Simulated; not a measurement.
# Sb2ONa2Pb2, r2SCAN: a self-consistent calculation at fixed positions

Program: an electronic-structure code (development build), plane waves with its own PAW datasets. The cell is a known structure type with other elements put in, at an estimated volume. It was generated, and needn't be a real material.

## Input

Lengths are in Å, energies in eV and positions fractional. Keys for the starting density, mixing and convergence are left out.

```yaml
crystal:
  lattice:
    - [2.808734, 4.864868, 0.0]
    - [-2.808734, 4.864868, 0.0]
    - [0.0, 0.0, 7.573106]
  atoms:
    - { symbol: Sb, position: [0.0, 0.0, 0.28] }
    - { symbol: Sb, position: [0.0, 0.0, 0.72] }
    - { symbol: O, position: [0.0, 0.0, 0.5] }
    - { symbol: Na, position: [0.3333, 0.3334, 0.5] }
    - { symbol: Na, position: [0.6667, 0.6666, 0.5] }
    - { symbol: Pb, position: [0.3333, 0.3334, 0.0] }
    - { symbol: Pb, position: [0.6667, 0.6666, 0.0] }
kpoints:
  mp_grid: { grid: [4, 4, 3], shift: [0.0, 0.0, 0.5] }
magnetization:
  spin_polarized: false
scf:
  occupations: { method: fermi_dirac, width: 0.0455 }
  lower_state_search: "off"
hamiltonian:
  pseudopotentials: { kind: paw }
  xc: r2scan
basis:
  ecutwfc: 500
```

## Result

- Free energy: -40380.1879 eV per cell, -5768.5983 eV per atom (its zero depends on the PAW datasets)
- Energy extrapolated to zero smearing: -40380.1770 eV per cell
- Valence electrons: 82
- k-points at the start of the run: 14
- Spin: not polarised

Electrons near each atom are the smooth valence density's integral over a sphere (radii in Å: Sb 1.40, O 0.95, Na 1.40, Pb 1.40). The spheres may overlap, only waves up to 11 Å⁻¹ are summed, and the values aren't ionic charges.

| Atom | Electrons |
|---|---|
| Sb 1 | 13.88 |
| Sb 2 | 13.88 |
| O 3 | 6.26 |
| Na 4 | 8.21 |
| Na 5 | 8.21 |
| Pb 6 | 11.90 |
| Pb 7 | 11.90 |

Long-wave Fourier components of the smooth valence density, as its integral over the cell times exp(-iG·r), in electrons:

| h k l | d, Å | Re | Im |
|---|---|---|---|
| 0 0 1 | 7.573 | -2.46 | 0.00 |
| 0 1 0 | 4.865 | 10.7 | 0.00 |
| 1 0 0 | 4.865 | 10.8 | 0.00 |
| 1 1 0 | 4.865 | 10.8 | 0.00 |
| 0 1 1 | 4.093 | -11.5 | 0.00 |
| 0 1 -1 | 4.093 | -11.5 | 0.00 |
| 1 0 1 | 4.093 | -11.5 | 0.00 |
| 1 0 -1 | 4.093 | -11.5 | 0.00 |
| 1 1 1 | 4.093 | -11.5 | 0.00 |
| 1 1 -1 | 4.093 | -11.5 | 0.00 |
| 0 0 2 | 3.787 | 17.7 | 0.00 |
| 0 1 2 | 2.988 | -26.1 | 0.00 |
| 0 1 -2 | 2.988 | -26.1 | 0.00 |
| 1 0 2 | 2.988 | -26.1 | 0.00 |

This state isn't known to be the ground state.
